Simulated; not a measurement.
# Br2N2Hf2, r2SCAN: a self-consistent calculation at fixed positions

Program: an electronic-structure code (development build), plane waves with its own PAW datasets. The cell is a slab in vacuum. It was generated, and needn't be a real material.

## Input

Lengths are in Å, energies in eV and positions fractional. Keys for the starting density, mixing and convergence are left out.

```yaml
crystal:
  lattice:
    - [3.634804, 0.0, 0.0]
    - [-0.003705, -4.1361, 0.0]
    - [0.0, 0.0, 23.45267849]
  atoms:
    - { symbol: Br, position: [0.268373, 0.236142, 0.52618656] }
    - { symbol: Br, position: [0.788787, 0.735, 0.63756805] }
    - { symbol: "N", position: [0.248725, 0.257625, 0.38822914] }
    - { symbol: "N", position: [0.75249, 0.746, 0.4203762] }
    - { symbol: Hf, position: [0.757273, 0.232129, 0.44244023] }
    - { symbol: Hf, position: [0.235374, 0.741344, 0.36243195] }
kpoints:
  mp_grid: { grid: [5, 4, 1], shift: [0.0, 0.0, 0.0] }
magnetization:
  spin_polarized: false
scf:
  occupations: { method: fermi_dirac, width: 0.0143 }
  lower_state_search: "off"
hamiltonian:
  pseudopotentials: { kind: paw }
  xc: r2scan
efield:
  axis: 3
  dipole_correction: true
  amplitude: 0.271
basis:
  ecutwfc: 500
```

## Result

- Free energy: -37827.3203 eV per cell, -6304.5534 eV per atom (its zero depends on the PAW datasets)
- Energy extrapolated to zero smearing: -37827.3167 eV per cell
- Valence electrons: 76
- k-points at the start of the run: 11
- Spin: not polarised

Electrons near each atom are the smooth valence density's integral over a sphere (radii in Å: Br 1.40, N 1.02, Hf 1.40). The spheres may overlap, only waves up to 11 Å⁻¹ are summed, and the values aren't ionic charges.

| Atom | Electrons |
|---|---|
| Br 1 | 6.14 |
| Br 2 | 5.76 |
| N 3 | 5.02 |
| N 4 | 4.99 |
| Hf 5 | 24.11 |
| Hf 6 | 23.95 |

Long-wave Fourier components of the smooth valence density, as the integral over the cell of the density times exp(-iG·r), in electrons:

| h k l | d, Å | Re | Im |
|---|---|---|---|
| 0 0 1 | 23.453 | -60.2 | -27.9 |
| 0 0 2 | 11.726 | 23.5 | 41.6 |
| 0 0 3 | 7.818 | 11.2 | -36.6 |
| 0 0 4 | 5.863 | -26.0 | 19.7 |
| 0 0 5 | 4.691 | 19.5 | -3.00 |
| 0 1 0 | 4.136 | 0.84 | 0.01 |
| 0 1 1 | 4.073 | 3.63 | 6.66 |
| 0 1 -1 | 4.073 | -6.17 | 6.72 |
| 0 0 6 | 3.909 | -4.28 | -4.27 |
| 0 1 2 | 3.901 | -0.93 | -20.4 |
| 0 1 -2 | 3.901 | 5.23 | -21.2 |
| 0 1 3 | 3.656 | -9.22 | 28.4 |
| 0 1 -3 | 3.656 | 4.03 | 30.7 |
| 1 0 0 | 3.635 | 3.22 | -0.07 |

This state isn't known to be the ground state.
